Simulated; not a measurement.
# PCu, r2SCAN: a self-consistent calculation at fixed positions

Program: an electronic-structure code (development build), plane waves with its own PAW datasets. The system is an isolated atom, molecule or cluster in a periodic box.

## Input

Lengths are in Å, energies in eV and positions fractional. Keys for the starting density, mixing and convergence are left out.

```yaml
crystal:
  lattice:
    - [11.895917, 0.0, 0.0]
    - [0.0, 11.664775, 0.0]
    - [0.0, 0.0, 10.470452]
  atoms:
    - { symbol: P, position: [0.951521, 0.510236, 0.79702] }
    - { symbol: Cu, position: [0.837008, 0.336591, 0.792338] }
kpoints:
  mp_grid: { grid: [1, 1, 1], shift: [0.0, 0.0, 0.0] }
magnetization:
  spin_polarized: false
scf:
  occupations: { method: fermi_dirac }
  lower_state_search: "off"
hamiltonian:
  pseudopotentials: { kind: paw }
  xc: r2scan
basis:
  ecutwfc: 500
```

## Result

- Free energy: -7384.1991 eV per cell, -3692.0996 eV per atom (its zero depends on the PAW datasets)
- Energy extrapolated to zero smearing: -7384.0605 eV per cell
- Valence electrons: 24
- k-points at the start of the run: 1
- Spin: not polarised

Electrons near each atom are the smooth valence density's integral over a sphere (radii in Å: P 1.39, Cu 1.40). The spheres may overlap, only waves up to 11 Å⁻¹ are summed, and the values aren't ionic charges.

| Atom | Electrons |
|---|---|
| P 1 | 3.85 |
| Cu 2 | 18.02 |

Long-wave Fourier components of the smooth valence density, as its integral over the cell times exp(-iG·r), in electrons:

| h k l | d, Å | Re | Im |
|---|---|---|---|
| 1 0 0 | 11.896 | 14.2 | 17.2 |
| 0 1 0 | 11.665 | -14.4 | -15.5 |
| 0 0 1 | 10.470 | 6.19 | 22.2 |
| 1 1 0 | 8.329 | 3.92 | -17.3 |
| 1 -1 0 | 8.329 | -22.2 | -1.58 |
| 1 0 1 | 7.860 | -12.4 | 17.5 |
| 1 0 -1 | 7.860 | 19.8 | -8.63 |
| 0 1 1 | 7.792 | 10.8 | -17.2 |
| 0 1 -1 | 7.792 | -18.3 | 9.26 |
| 1 1 1 | 6.518 | 17.1 | -0.42 |
| 1 1 -1 | 6.518 | -15.2 | -8.45 |
| 1 -1 1 | 6.518 | -4.37 | -21.1 |
| 1 -1 -1 | 6.518 | -7.11 | 20.2 |
| 2 0 0 | 5.948 | -4.79 | 17.8 |

This state isn't known to be the ground state.
